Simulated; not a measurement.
# FTb3In, r2SCAN: a self-consistent calculation at fixed positions

Program: an electronic-structure code (development build), plane waves with its own PAW datasets. The cell is a known structure type with other elements put in, at an estimated volume. It was generated, and needn't be a real material.

## Input

Lengths are in Å, energies in eV and positions fractional. Keys for the starting density, mixing and convergence are left out.

```yaml
crystal:
  lattice:
    - [4.822799, 0.0, 0.0]
    - [0.0, 4.822799, 0.0]
    - [0.0, 0.0, 4.822799]
  atoms:
    - { symbol: F, position: [0.5, 0.5, 0.5] }
    - { symbol: Tb, position: [0.5, 0.5, 0.0] }
    - { symbol: Tb, position: [0.0, 0.5, 0.5] }
    - { symbol: Tb, position: [0.5, 0.0, 0.5] }
    - { symbol: In, position: [0.0, 0.0, 0.0] }
kpoints:
  mp_grid: { grid: [4, 4, 4], shift: [0.5, 0.5, 0.5] }
magnetization:
  spin_polarized: false
scf:
  occupations: { method: fermi_dirac, width: 0.0126 }
  lower_state_search: standard
hamiltonian:
  pseudopotentials: { kind: paw }
  xc: r2scan
basis:
  ecutwfc: 500
```

## Result

- Free energy: -36278.9407 eV per cell, -7255.7881 eV per atom (its zero depends on the PAW datasets)
- Energy extrapolated to zero smearing: -36278.9353 eV per cell
- Valence electrons: 77
- k-points at the start of the run: 32 (the crystal's symmetry wasn't imposed)
- Spin: not polarised

Electrons near each atom are the smooth valence density's integral over a sphere (radii in Å: F 0.96, Tb 1.40, In 1.40). The spheres may overlap, only waves up to 11 Å⁻¹ are summed, and the values aren't ionic charges.

| Atom | Electrons |
|---|---|
| F 1 | 6.80 |
| Tb 2 | 16.93 |
| Tb 3 | 16.93 |
| Tb 4 | 16.93 |
| In 5 | 11.55 |

Long-wave Fourier components of the smooth valence density, as its integral over the cell times exp(-iG·r), in electrons:

| h k l | d, Å | Re | Im |
|---|---|---|---|
| 0 0 1 | 4.823 | -10.9 | 0.00 |
| 0 1 0 | 4.823 | -10.9 | 0.00 |
| 1 0 0 | 4.823 | -10.9 | 0.00 |
| 0 1 1 | 3.410 | 1.33 | 0.00 |
| 0 1 -1 | 3.410 | 1.35 | 0.00 |
| 1 0 1 | 3.410 | 1.33 | 0.00 |
| 1 0 -1 | 3.410 | 1.35 | 0.00 |
| 1 1 0 | 3.410 | 1.33 | 0.00 |
| 1 -1 0 | 3.410 | 1.35 | 0.00 |
| 1 1 1 | 2.784 | 34.7 | 0.00 |
| 1 1 -1 | 2.784 | 34.7 | 0.00 |
| 1 -1 1 | 2.784 | 34.7 | 0.00 |
| 1 -1 -1 | 2.784 | 34.7 | 0.00 |
| 0 0 2 | 2.411 | 39.5 | 0.00 |

This state isn't known to be the ground state.
